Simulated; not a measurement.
# Fe2I4, LDA: a self-consistent calculation at fixed positions

Program: an electronic-structure code (development build), plane waves with its own PAW datasets. The cell is a known structure type with other elements put in, at an estimated volume. It was generated, and needn't be a real material.

## Input

Lengths are in Å, energies in eV and positions fractional. Keys for the starting density, mixing and convergence are left out.

```yaml
crystal:
  lattice:
    - [4.15726478, 0.0, 6.81551702]
    - [-2.07863289, 3.60030133, 0.0]
    - [4.15726478, 0.0, -6.81551702]
  atoms:
    - { symbol: Fe, position: [0.0, 0.0, 0.0], spin: 4, spin_axis: [0.39257, 0.75584, -0.52402] }
    - { symbol: Fe, position: [0.5, 0.0, 0.5], spin: 4, spin_axis: [-0.36034, -0.07327, 0.92994] }
    - { symbol: I, position: [0.291665, 0.66667, 0.041665] }
    - { symbol: I, position: [0.791665, 0.66667, 0.541665] }
    - { symbol: I, position: [0.208335, 0.33333, 0.458335] }
    - { symbol: I, position: [0.708335, 0.33333, 0.958335] }
kpoints:
  mp_grid: { grid: [3, 5, 3], shift: [0.5, 0.0, 0.5] }
magnetization:
  noncollinear: true
  spin_orbit: false
scf:
  occupations: { method: fermi_dirac }
hamiltonian:
  pseudopotentials: { kind: paw }
  xc: lda
basis:
  ecutwfc: 420
```

## Result

- Free energy: -38262.3094 eV per cell, -6377.0516 eV per atom (its zero depends on the PAW datasets)
- Energy extrapolated to zero smearing: -38262.1688 eV per cell
- Valence electrons: 100
- k-points at the start of the run: 23
- Spin: spinor wavefunctions
- Total spin moment of the cell: about (0.3, 6.9, 4.1) μB

Electrons near each atom are the smooth valence density's integral over a sphere (radii in Å: Fe 1.40, I 1.40). The spheres may overlap, only waves up to 11 Å⁻¹ are summed, and the values aren't ionic charges. The spin moments are the program's own, under a smooth weight round each atom that overlaps its neighbours', so an atom can show some of a neighbour's spin and they needn't add up to the total.

| Atom | Electrons | Spin moment (x, y, z), μB |
|---|---|---|
| Fe 1 | 14.87 | 0.14, 2.79, 1.64 |
| Fe 2 | 14.87 | 0.12, 2.77, 1.67 |
| I 3 | 15.04 | 0.01, 0.11, 0.06 |
| I 4 | 15.04 | 0.01, 0.11, 0.06 |
| I 5 | 15.04 | 0.01, 0.11, 0.06 |
| I 6 | 15.04 | 0.01, 0.11, 0.06 |

Long-wave Fourier components of the smooth valence density, as its integral over the cell times exp(-iG·r), in electrons:

| h k l | d, Å | Re | Im |
|---|---|---|---|
| 1 0 -1 | 6.816 | 29.4 | 0.00 |
| 1 -1 1 | 3.600 | 1.49 | 0.00 |
| 0 1 0 | 3.600 | 1.49 | 0.00 |
| 1 0 1 | 3.600 | 1.49 | 0.00 |
| 2 0 -2 | 3.408 | -20.6 | 0.00 |
| 1 1 -1 | 3.183 | 60.0 | 0.00 |
| 0 1 -2 | 3.183 | -13.5 | 0.00 |
| 2 -1 0 | 3.183 | 60.0 | 0.00 |
| 1 -1 -1 | 3.183 | -13.5 | 0.00 |
| 0 0 2 | 3.183 | 60.0 | 0.00 |
| 2 0 0 | 3.183 | -13.5 | 0.00 |
| 3 -1 -1 | 2.475 | 36.8 | 0.00 |
| 1 1 -3 | 2.475 | 36.7 | 0.00 |
| 2 1 -2 | 2.475 | 36.8 | 0.00 |

This state isn't known to be the ground state.
